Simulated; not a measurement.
# N4Ce2Sr2, PBE: a self-consistent calculation at fixed positions

Program: an electronic-structure code (development build), plane waves with its own PAW datasets. The cell matches entry 1532026 of the Crystallography Open Database, at 0.984 times its volume per atom.

## Input

Lengths are in Å, energies in eV and positions fractional. Keys for the starting density, mixing and convergence are left out.

```yaml
crystal:
  lattice:
    - [0.0, 2.07955929, 11.90626859]
    - [-1.80095738, -1.03978959, 11.90626859]
    - [1.80095738, -1.03978959, 11.90626859]
  atoms:
    - { symbol: "N", position: [0.11805, 0.11805, 0.11805] }
    - { symbol: "N", position: [0.61805, 0.61805, 0.61805] }
    - { symbol: "N", position: [0.38195, 0.38195, 0.38195] }
    - { symbol: "N", position: [0.88195, 0.88195, 0.88195] }
    - { symbol: Ce, position: [0.25, 0.25, 0.25] }
    - { symbol: Ce, position: [0.75, 0.75, 0.75] }
    - { symbol: Sr, position: [0.0, 0.0, 0.0] }
    - { symbol: Sr, position: [0.5, 0.5, 0.5] }
kpoints:
  mp_grid: { grid: [6, 6, 6], shift: [0.0, 0.0, 0.0] }
magnetization:
  spin_polarized: true
scf:
  occupations: { method: fermi_dirac }
hamiltonian:
  pseudopotentials: { kind: paw }
  xc: pbe
basis:
  ecutwfc: 420
```

## Result

- Free energy: -21784.9389 eV per cell, -2723.1174 eV per atom (its zero depends on the PAW datasets)
- Energy extrapolated to zero smearing: -21784.9372 eV per cell
- Valence electrons: 64
- k-points at the start of the run: 32
- Spin: collinear, with every site's spin moment under 0.01 μB

Electrons near each atom are the smooth valence density's integral over a sphere (radii in Å: N 1.02, Ce 1.40, Sr 1.40). The spheres may overlap, only waves up to 11 Å⁻¹ are summed, and the values aren't ionic charges.

| Atom | Electrons |
|---|---|
| N 1 | 4.78 |
| N 2 | 4.78 |
| N 3 | 4.78 |
| N 4 | 4.78 |
| Ce 5 | 9.50 |
| Ce 6 | 9.50 |
| Sr 7 | 8.17 |
| Sr 8 | 8.17 |

Long-wave Fourier components of the smooth valence density, as its integral over the cell times exp(-iG·r), in electrons:

| h k l | d, Å | Re | Im |
|---|---|---|---|
| 2 2 2 | 5.953 | -7.47 | 0.00 |
| 1 0 1 | 3.073 | 1.45 | 0.00 |
| 1 1 0 | 3.073 | 1.45 | 0.00 |
| 0 1 1 | 3.073 | 1.45 | 0.00 |
| 4 4 4 | 2.977 | 6.06 | 0.00 |
| 1 1 2 | 2.945 | 4.35 | 0.00 |
| 1 2 1 | 2.945 | 4.35 | 0.00 |
| 2 1 1 | 2.945 | 4.35 | 0.00 |
| 3 2 3 | 2.557 | 25.5 | 0.00 |
| 3 3 2 | 2.557 | 25.5 | 0.00 |
| 2 3 3 | 2.557 | 25.5 | 0.00 |
| 3 4 3 | 2.349 | 5.70 | 0.00 |
| 3 3 4 | 2.349 | 5.70 | 0.00 |
| 4 3 3 | 2.349 | 5.70 | 0.00 |

This state isn't known to be the ground state. An open f shell has many self-consistent states, and a run often ends in a higher one.
